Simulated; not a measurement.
# C2OH2, a composed functional: a self-consistent calculation at fixed positions

Program: an electronic-structure code (development build), plane waves with its own PAW datasets. The system is an isolated atom, molecule or cluster in a periodic box.

## Input

Lengths are in Å, energies in eV and positions fractional. Keys for the starting density, mixing and convergence are left out.

```yaml
crystal:
  lattice:
    - [11.169822, 0.0, 0.0]
    - [0.0, 11.948082, 0.0]
    - [0.0, 0.0, 11.603918]
  atoms:
    - { symbol: C, position: [0.502249411, 0.457703592, 0.409656318], spin: 1.0 }
    - { symbol: C, position: [0.485437946, 0.53725484, 0.47821874] }
    - { symbol: O, position: [0.528648979, 0.537008198, 0.590343682], spin: 1.0 }
    - { symbol: H, position: [0.558703627, 0.386476886, 0.43393003] }
    - { symbol: H, position: [0.441296373, 0.613523114, 0.446735704] }
kpoints:
  mp_grid: { grid: [1, 1, 1], shift: [0.0, 0.0, 0.0] }
magnetization:
  spin_polarized: true
scf:
  occupations: { method: fermi_dirac }
hamiltonian:
  pseudopotentials: { kind: paw }
  xc:
    exchange: { pbe: { weight: 1.0, kappa: 0.556, mu: 0.1969 } }
    correlation: pbesol
basis:
  ecutwfc: 420
```

## Result

- Free energy: -1090.9113 eV per cell, -218.1823 eV per atom (its zero depends on the PAW datasets)
- Energy extrapolated to zero smearing: -1090.9064 eV per cell
- Valence electrons: 16
- k-points at the start of the run: 1
- Spin: collinear
- Total spin moment of the cell: about 2.0 μB

Electrons near each atom are the smooth valence density's integral over a sphere (radii in Å: C 1.06, O 0.95, H 0.66). The spheres may overlap, only waves up to 11 Å⁻¹ are summed, and the values aren't ionic charges. The spin moments are the program's own, from other spheres that don't overlap.

| Atom | Electrons | Spin moment, μB |
|---|---|---|
| C 1 | 4.29 | 0.26 |
| C 2 | 4.95 | -0.01 |
| O 3 | 5.57 | 0.46 |
| H 4 | 0.83 | 0.01 |
| H 5 | 0.86 | 0.01 |

Long-wave Fourier components of the smooth valence density, as its integral over the cell times exp(-iG·r), in electrons:

| h k l | d, Å | Re | Im |
|---|---|---|---|
| 0 1 0 | 11.948 | -14.7 | 1.27 |
| 0 0 1 | 11.604 | -13.7 | 0.04 |
| 1 0 0 | 11.170 | -15.2 | 0.79 |
| 0 1 1 | 8.324 | 11.4 | -1.40 |
| 0 1 -1 | 8.324 | 13.8 | -0.98 |
| 1 1 0 | 8.159 | 14.2 | -1.97 |
| 1 -1 0 | 8.159 | 13.7 | 0.45 |
| 1 0 1 | 8.047 | 12.5 | -0.66 |
| 1 0 -1 | 8.047 | 13.6 | -0.52 |
| 1 1 1 | 6.675 | -10.5 | 1.65 |
| 1 1 -1 | 6.675 | -13.9 | 1.76 |
| 1 -1 1 | 6.675 | -12.3 | -0.06 |
| 1 -1 -1 | 6.675 | -11.2 | -1.07 |
| 0 2 0 | 5.974 | 11.3 | -2.30 |

This state isn't known to be the ground state.
